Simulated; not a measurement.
# F5Be2RbCl, PBE: a self-consistent calculation at fixed positions

Program: an electronic-structure code (development build), plane waves with its own PAW datasets. The cell is a crystal's, with a point defect. It was generated, and needn't be a real material.

## Input

Lengths are in Å, energies in eV and positions fractional. Keys for the starting density, mixing and convergence are left out.

```yaml
crystal:
  lattice:
    - [4.313706, 2.450043, -0.139314]
    - [4.386614, -2.505757, 0.035577]
    - [0.196236, 0.191704, -6.694642]
  atoms:
    - { symbol: F, position: [0.313083, 0.323487, 0.2087] }
    - { symbol: F, position: [0.602086, 0.890652, 0.484783] }
    - { symbol: Be, position: [0.696737, 0.593192, 0.585729] }
    - { symbol: F, position: [0.65675, 0.689501, 0.833593] }
    - { symbol: F, position: [0.048794, 0.373235, 0.527075] }
    - { symbol: Be, position: [0.392072, 0.236483, 0.419097] }
    - { symbol: F, position: [0.499047, 0.4693, 0.54675] }
    - { symbol: Rb, position: [0.968925, 0.020237, 0.003287] }
    - { symbol: Cl, position: [0.106939, 0.881457, 0.493318] }
kpoints:
  mp_grid: { grid: [4, 4, 3], shift: [0.5, 0.5, 0.5] }
magnetization:
  spin_polarized: false
scf:
  occupations: { method: fermi_dirac }
  lower_state_search: "off"
hamiltonian:
  pseudopotentials: { kind: paw }
  xc: pbe
total_charge: -1
basis:
  ecutwfc: 420
```

## Result

- Free energy: -8578.0516 eV per cell, -953.1168 eV per atom (its zero depends on the PAW datasets)
- Energy extrapolated to zero smearing: -8578.0515 eV per cell
- Valence electrons: 56
- k-points at the start of the run: 24
- Spin: not polarised

Electrons near each atom are the smooth valence density's integral over a sphere (radii in Å: F 0.96, Be 1.31, Rb 1.40, Cl 1.28). The spheres may overlap, only waves up to 11 Å⁻¹ are summed, and the values aren't ionic charges.

| Atom | Electrons |
|---|---|
| F 1 | 6.78 |
| F 2 | 6.87 |
| Be 3 | 6.19 |
| F 4 | 6.72 |
| F 5 | 6.87 |
| Be 6 | 4.93 |
| F 7 | 6.89 |
| Rb 8 | 7.46 |
| Cl 9 | 6.48 |

Long-wave Fourier components of the smooth valence density, as its integral over the cell times exp(-iG·r), in electrons:

| h k l | d, Å | Re | Im |
|---|---|---|---|
| 0 0 1 | 6.681 | -16.1 | 1.41 |
| 1 1 0 | 4.346 | -3.08 | -1.90 |
| 0 1 0 | 4.344 | -1.75 | 0.97 |
| 1 0 0 | 4.258 | -2.30 | -0.51 |
| 1 0 1 | 3.721 | -5.22 | 1.94 |
| 1 1 1 | 3.716 | 13.5 | 2.80 |
| 0 1 -1 | 3.702 | 14.7 | 2.28 |
| 0 1 1 | 3.584 | -3.59 | -3.22 |
| 1 1 -1 | 3.574 | -5.49 | -1.28 |
| 1 0 -1 | 3.473 | 14.0 | 3.88 |
| 0 0 2 | 3.340 | 17.4 | -1.71 |
| 1 0 2 | 2.731 | -1.40 | 1.44 |
| 1 1 2 | 2.704 | 10.7 | -5.75 |
| 0 1 -2 | 2.694 | 13.7 | -2.53 |

This state isn't known to be the ground state.
